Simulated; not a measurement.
# I2F2Cl2, r2SCAN: a self-consistent calculation at fixed positions

Program: an electronic-structure code (development build), plane waves with its own PAW datasets. The cell is a known structure type with other elements put in, then strained and with its atoms displaced. It was generated, and needn't be a real material.

## Input

Lengths are in Å, energies in eV and positions fractional. Keys for the starting density, mixing and convergence are left out.

```yaml
crystal:
  lattice:
    - [3.981476, 0.041755, -0.056314]
    - [0.036188, 3.411031, 0.033198]
    - [-0.111936, 0.07614, 8.161507]
  atoms:
    - { symbol: I, position: [0.032852, 0.447662, 0.121691] }
    - { symbol: I, position: [0.492933, 0.103605, 0.901659] }
    - { symbol: F, position: [0.947739, 0.020445, 0.970983] }
    - { symbol: F, position: [0.506988, 0.477214, 0.994084] }
    - { symbol: Cl, position: [0.044515, 0.98232, 0.336333] }
    - { symbol: Cl, position: [0.514472, 0.471495, 0.620328] }
kpoints:
  mp_grid: { grid: [5, 5, 3], shift: [0.5, 0.0, 0.5] }
magnetization:
  spin_polarized: false
scf:
  occupations: { method: fermi_dirac, width: 0.1297 }
  lower_state_search: "off"
hamiltonian:
  pseudopotentials: { kind: paw }
  xc: r2scan
basis:
  ecutwfc: 500
```

## Result

- Free energy: -18821.4636 eV per cell, -3136.9106 eV per atom (its zero depends on the PAW datasets)
- Energy extrapolated to zero smearing: -18821.3840 eV per cell
- Valence electrons: 62
- k-points at the start of the run: 38
- Spin: not polarised

Electrons near each atom are the smooth valence density's integral over a sphere (radii in Å: I 1.40, F 0.96, Cl 1.28). The spheres may overlap, only waves up to 11 Å⁻¹ are summed, and the values aren't ionic charges.

| Atom | Electrons |
|---|---|
| I 1 | 15.63 |
| I 2 | 17.39 |
| F 3 | 7.00 |
| F 4 | 7.44 |
| Cl 5 | 6.28 |
| Cl 6 | 6.19 |

Long-wave Fourier components of the smooth valence density, as its integral over the cell times exp(-iG·r), in electrons:

| h k l | d, Å | Re | Im |
|---|---|---|---|
| 0 0 1 | 8.158 | 29.1 | -1.34 |
| 0 0 2 | 4.079 | 14.2 | 0.98 |
| 1 0 0 | 3.980 | -0.88 | -1.76 |
| 1 0 -1 | 3.617 | 2.40 | 20.3 |
| 1 0 1 | 3.538 | -3.47 | -19.6 |
| 0 1 0 | 3.410 | -1.70 | -12.0 |
| 0 1 1 | 3.168 | 2.66 | -1.96 |
| 0 1 -1 | 3.125 | -1.95 | -15.4 |
| 1 0 -2 | 2.889 | -3.94 | 13.1 |
| 1 0 2 | 2.809 | -6.00 | -9.10 |
| 0 0 3 | 2.719 | 5.80 | 7.17 |
| 0 1 2 | 2.642 | 1.95 | 18.7 |
| 1 1 0 | 2.617 | -1.08 | 5.12 |
| 0 1 -2 | 2.591 | -1.43 | -24.8 |

This state isn't known to be the ground state.
